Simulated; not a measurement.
# CuS2Na, HSE06: a self-consistent calculation at fixed positions

Program: an electronic-structure code (development build), plane waves with its own PAW datasets. The cell is a known structure type with other elements put in, at an estimated volume. It was generated, and needn't be a real material.

## Input

Lengths are in Å, energies in eV and positions fractional. Keys for the starting density, mixing and convergence are left out.

```yaml
crystal:
  lattice:
    - [1.648404, 2.855118, 0.0]
    - [-1.648404, 2.855118, 0.0]
    - [0.0, -1.903409, 6.903659]
  atoms:
    - { symbol: Cu, position: [0.0, 0.0, 0.0], spin: 1.0 }
    - { symbol: S, position: [0.61, 0.61, 0.83] }
    - { symbol: Na, position: [0.83, 0.83, 0.49] }
    - { symbol: S, position: [0.4, 0.4, 0.2] }
kpoints:
  mp_grid: { grid: [6, 6, 3], shift: [0, 0, 0] }
magnetization:
  spin_polarized: true
scf:
  occupations: { method: fermi_dirac }
hamiltonian:
  pseudopotentials: { kind: paw }
  xc: hse06
basis:
  ecutwfc: 420
```

## Result

- Free energy: -9916.4456 eV per cell, -2479.1114 eV per atom (its zero depends on the PAW datasets)
- Energy extrapolated to zero smearing: -9916.4218 eV per cell
- Valence electrons: 40
- k-points at the start of the run: 34
- Spin: collinear
- Total spin moment of the cell: about 1.8 μB

Electrons near each atom are the smooth valence density's integral over a sphere (radii in Å: Cu 1.40, S 1.32, Na 1.40). The spheres may overlap, only waves up to 11 Å⁻¹ are summed, and the values aren't ionic charges. The spin moments are the program's own, from other spheres that don't overlap.

| Atom | Electrons | Spin moment, μB |
|---|---|---|
| Cu 1 | 19.13 | 0.61 |
| S 2 | 5.47 | 0.37 |
| Na 3 | 8.36 | 0.02 |
| S 4 | 5.40 | 0.41 |

Long-wave Fourier components of the smooth valence density, as its integral over the cell times exp(-iG·r), in electrons:

| h k l | d, Å | Re | Im |
|---|---|---|---|
| 0 0 1 | 6.904 | 13.7 | -0.92 |
| 0 0 2 | 3.452 | 17.8 | 1.74 |
| 1 0 0 | 2.828 | 13.5 | 5.85 |
| 0 1 0 | 2.828 | 13.5 | 5.85 |
| 1 1 -1 | 2.828 | 13.5 | -5.85 |
| 1 0 -1 | 2.752 | 11.7 | -5.37 |
| 0 1 -1 | 2.752 | 11.7 | -5.37 |
| 1 1 0 | 2.752 | 11.7 | 5.37 |
| 1 0 1 | 2.500 | 7.53 | -5.17 |
| 1 1 -2 | 2.500 | 7.53 | 5.17 |
| 0 1 1 | 2.500 | 7.53 | -5.17 |
| 1 0 -2 | 2.351 | 19.1 | 5.27 |
| 0 1 -2 | 2.351 | 19.1 | 5.27 |
| 1 1 1 | 2.351 | 19.1 | -5.27 |

This state isn't known to be the ground state.
